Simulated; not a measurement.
# Ba2Ti2O6, PBE +U: a self-consistent calculation at fixed positions

Program: an electronic-structure code (development build), plane waves with its own PAW datasets. The cell matches entry 5910149 of the Crystallography Open Database, at 1.004 times its volume per atom.

## Input

Lengths are in Å, energies in eV and positions fractional. Keys for the starting density, mixing and convergence are left out.

```yaml
crystal:
  lattice:
    - [3.97498687, 3.97498687, 0.0]
    - [3.97498687, -3.97498687, 0.0]
    - [0.0, 0.0, 3.97498687]
  atoms:
    - { symbol: Ba, position: [0.0, 0.0, 0.0] }
    - { symbol: Ba, position: [0.5, 0.5, 0.0] }
    - { symbol: Ti, position: [0.0, 0.5, 0.5] }
    - { symbol: Ti, position: [0.5, 0.0, 0.5] }
    - { symbol: O, position: [0.0, 0.5, 0.0] }
    - { symbol: O, position: [0.5, 0.0, 0.0] }
    - { symbol: O, position: [0.25, 0.75, 0.5] }
    - { symbol: O, position: [0.75, 0.25, 0.5] }
    - { symbol: O, position: [0.25, 0.25, 0.5] }
    - { symbol: O, position: [0.75, 0.75, 0.5] }
kpoints:
  mp_grid: { grid: [3, 3, 5], shift: [0.0, 0.0, 0.5] }
magnetization:
  spin_polarized: true
scf:
  occupations: { method: fermi_dirac }
hamiltonian:
  pseudopotentials: { kind: paw }
  xc: pbe
  hubbard:
    projectors: all-electron-ortho-atomic
    sites: [{ species: Ti, l: d, u_eff: 5.33 }]
basis:
  ecutwfc: 420
```

## Result

- Free energy: -20309.9036 eV per cell, -2030.9904 eV per atom (its zero depends on the PAW datasets)
- Energy extrapolated to zero smearing: -20309.9036 eV per cell
- Valence electrons: 80
- k-points at the start of the run: 9
- Spin: collinear, with every site's spin moment under 0.01 μB

Electrons near each atom are the smooth valence density's integral over a sphere (radii in Å: Ba 1.40, Ti 1.40, O 0.95). The spheres may overlap, only waves up to 11 Å⁻¹ are summed, and the values aren't ionic charges.

| Atom | Electrons |
|---|---|
| Ba 1 | 7.47 |
| Ba 2 | 7.47 |
| Ti 3 | 11.66 |
| Ti 4 | 11.66 |
| O 5 | 5.75 |
| O 6 | 5.75 |
| O 7 | 5.75 |
| O 8 | 5.75 |
| O 9 | 5.75 |
| O 10 | 5.75 |

Long-wave Fourier components of the smooth valence density, as its integral over the cell times exp(-iG·r), in electrons:

| h k l | d, Å | Re | Im |
|---|---|---|---|
| 0 0 1 | 3.975 | -16.9 | 0.00 |
| 1 1 0 | 3.975 | -16.9 | 0.00 |
| 1 -1 0 | 3.975 | -16.9 | 0.00 |
| 0 2 0 | 2.811 | 10.7 | 0.00 |
| 1 1 1 | 2.811 | 10.7 | 0.00 |
| 1 1 -1 | 2.811 | 10.7 | 0.00 |
| 1 -1 1 | 2.811 | 10.7 | 0.00 |
| 1 -1 -1 | 2.811 | 10.7 | 0.00 |
| 2 0 0 | 2.811 | 10.7 | 0.00 |
| 0 2 1 | 2.295 | 14.2 | 0.00 |
| 0 2 -1 | 2.295 | 14.2 | 0.00 |
| 2 0 1 | 2.295 | 14.2 | 0.00 |
| 2 0 -1 | 2.295 | 14.2 | 0.00 |
| 0 0 2 | 1.988 | 29.4 | 0.00 |

This state isn't known to be the ground state.
